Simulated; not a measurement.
# Ga2Pt2Li2, PBE with spin-orbit coupling: a self-consistent calculation at fixed positions

Program: an electronic-structure code (development build), plane waves with its own PAW datasets. The cell is a known structure type with other elements put in, at an estimated volume. It was generated, and needn't be a real material.

## Input

Lengths are in Å, energies in eV and positions fractional. Keys for the starting density, mixing and convergence are left out.

```yaml
crystal:
  lattice:
    - [4.287016, 0.0, 0.0]
    - [-2.143508, 3.712667, 0.0]
    - [0.0, 0.0, 5.523198]
  atoms:
    - { symbol: Ga, position: [0.3333, 0.6667, 0.75] }
    - { symbol: Ga, position: [0.6666, 0.3333, 0.25] }
    - { symbol: Pt, position: [0.3333, 0.6667, 0.25] }
    - { symbol: Pt, position: [0.6666, 0.3333, 0.75] }
    - { symbol: Li, position: [0.0, 0.0, 0.0] }
    - { symbol: Li, position: [0.0, 0.0, 0.5] }
kpoints:
  mp_grid: { grid: [5, 5, 3], shift: [0.0, 0.0, 0.0] }
magnetization:
  noncollinear: true
  spin_orbit: true
scf:
  occupations: { method: fermi_dirac }
hamiltonian:
  pseudopotentials: { kind: paw_fr }
  xc: pbe
basis:
  ecutwfc: 420
```

## Result

- Free energy: -33094.6961 eV per cell, -5515.7827 eV per atom (its zero depends on the PAW datasets)
- Energy extrapolated to zero smearing: -33094.6517 eV per cell
- Valence electrons: 68
- k-points at the start of the run: 18
- Spin: spinor wavefunctions, with every site's spin moment under 0.01 μB

Electrons near each atom are the smooth valence density's integral over a sphere (radii in Å: Ga 1.40, Pt 1.40, Li 1.40). The spheres may overlap, only waves up to 11 Å⁻¹ are summed, and the values aren't ionic charges.

| Atom | Electrons |
|---|---|
| Ga 1 | 12.33 |
| Ga 2 | 12.33 |
| Pt 3 | 17.09 |
| Pt 4 | 17.09 |
| Li 5 | 2.92 |
| Li 6 | 2.92 |

Long-wave Fourier components of the smooth valence density, as its integral over the cell times exp(-iG·r), in electrons:

| h k l | d, Å | Re | Im |
|---|---|---|---|
| 0 1 0 | 3.713 | -18.7 | 0.00 |
| 1 0 0 | 3.713 | -18.7 | -0.01 |
| 1 -1 0 | 3.713 | -18.7 | -0.01 |
| 0 1 1 | 3.081 | 3.35 | 0.00 |
| 0 1 -1 | 3.081 | -3.35 | 0.00 |
| 1 0 1 | 3.081 | -3.35 | 0.00 |
| 1 0 -1 | 3.081 | 3.35 | 0.00 |
| 1 -1 1 | 3.081 | 3.35 | 0.00 |
| 1 -1 -1 | 3.081 | -3.35 | 0.00 |
| 0 0 2 | 2.762 | -33.6 | 0.00 |
| 0 1 2 | 2.216 | 18.1 | 0.00 |
| 0 1 -2 | 2.216 | 18.1 | 0.00 |
| 1 0 2 | 2.216 | 18.1 | 0.00 |
| 1 0 -2 | 2.216 | 18.1 | 0.00 |

This state isn't known to be the ground state.
